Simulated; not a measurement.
# Cm2O4, BLYP: a self-consistent calculation at fixed positions

Program: an electronic-structure code (development build), plane waves with its own PAW datasets. The cell is strained, with displaced atoms. It was generated, and needn't be a real material.

## Input

Lengths are in Å, energies in eV and positions fractional. Keys for the starting density, mixing and convergence are left out.

```yaml
crystal:
  lattice:
    - [-2.798666, 0.030683, 2.755343]
    - [2.720346, 0.045711, 2.677023]
    - [0.015028, 5.373596, 0.076394]
  atoms:
    - { symbol: Cm, position: [0.987365, 0.982841, 0.003042], spin: 7.0 }
    - { symbol: Cm, position: [0.498274, 0.489797, 0.505427], spin: 7.0 }
    - { symbol: O, position: [0.985537, 0.528193, 0.241411], spin: 0.0 }
    - { symbol: O, position: [0.518528, 0.982568, 0.749102], spin: 0.0 }
    - { symbol: O, position: [0.015457, 0.492646, 0.750372], spin: 0.0 }
    - { symbol: O, position: [0.512312, 0.993398, 0.268095], spin: 0.0 }
kpoints:
  mp_grid: { grid: [5, 5, 4], shift: [0.5, 0.0, 0.5] }
magnetization:
  spin_polarized: true
scf:
  occupations: { method: fermi_dirac }
hamiltonian:
  pseudopotentials: { kind: paw }
  xc: blyp
basis:
  ecutwfc: 420
```

## Result

- Free energy: -34742.4164 eV per cell, -5790.4027 eV per atom (its zero depends on the PAW datasets)
- Energy extrapolated to zero smearing: -34742.3557 eV per cell
- Valence electrons: 60
- k-points at the start of the run: 50
- Spin: collinear
- Total spin moment of the cell: about 12.0 μB

Electrons near each atom are the smooth valence density's integral over a sphere (radii in Å: Cm 1.40, O 0.95). The spheres may overlap, only waves up to 11 Å⁻¹ are summed, and the values aren't ionic charges. The spin moments are the program's own, from other spheres that don't overlap.

| Atom | Electrons | Spin moment, μB |
|---|---|---|
| Cm 1 | 15.47 | 5.52 |
| Cm 2 | 15.45 | 5.69 |
| O 3 | 5.71 | -0.10 |
| O 4 | 5.69 | -0.10 |
| O 5 | 5.69 | -0.10 |
| O 6 | 5.69 | -0.10 |

Long-wave Fourier components of the smooth valence density, as the integral over the cell of the density times exp(-iG·r), in electrons:

| h k l | d, Å | Re | Im |
|---|---|---|---|
| 0 0 1 | 5.372 | -0.35 | 0.26 |
| 1 0 0 | 3.926 | -0.03 | 1.78 |
| 0 1 0 | 3.815 | 0.02 | 1.94 |
| 1 0 1 | 3.195 | 21.8 | 0.34 |
| 0 1 1 | 3.147 | 19.9 | 1.12 |
| 1 0 -1 | 3.146 | 20.1 | 1.40 |
| 0 1 -1 | 3.076 | 18.0 | 2.28 |
| 1 -1 0 | 2.759 | 0.57 | 0.24 |
| 1 1 0 | 2.715 | 0.00 | 3.00 |
| 0 0 2 | 2.686 | 0.18 | -0.43 |
| 1 -1 -1 | 2.460 | 2.25 | 0.03 |
| 1 1 1 | 2.451 | 0.39 | 0.88 |
| 1 -1 1 | 2.448 | -1.74 | 0.14 |
| 1 1 -1 | 2.396 | -0.12 | 0.72 |

This state isn't known to be the ground state. An open f shell has many self-consistent states, and a run often ends in a higher one.
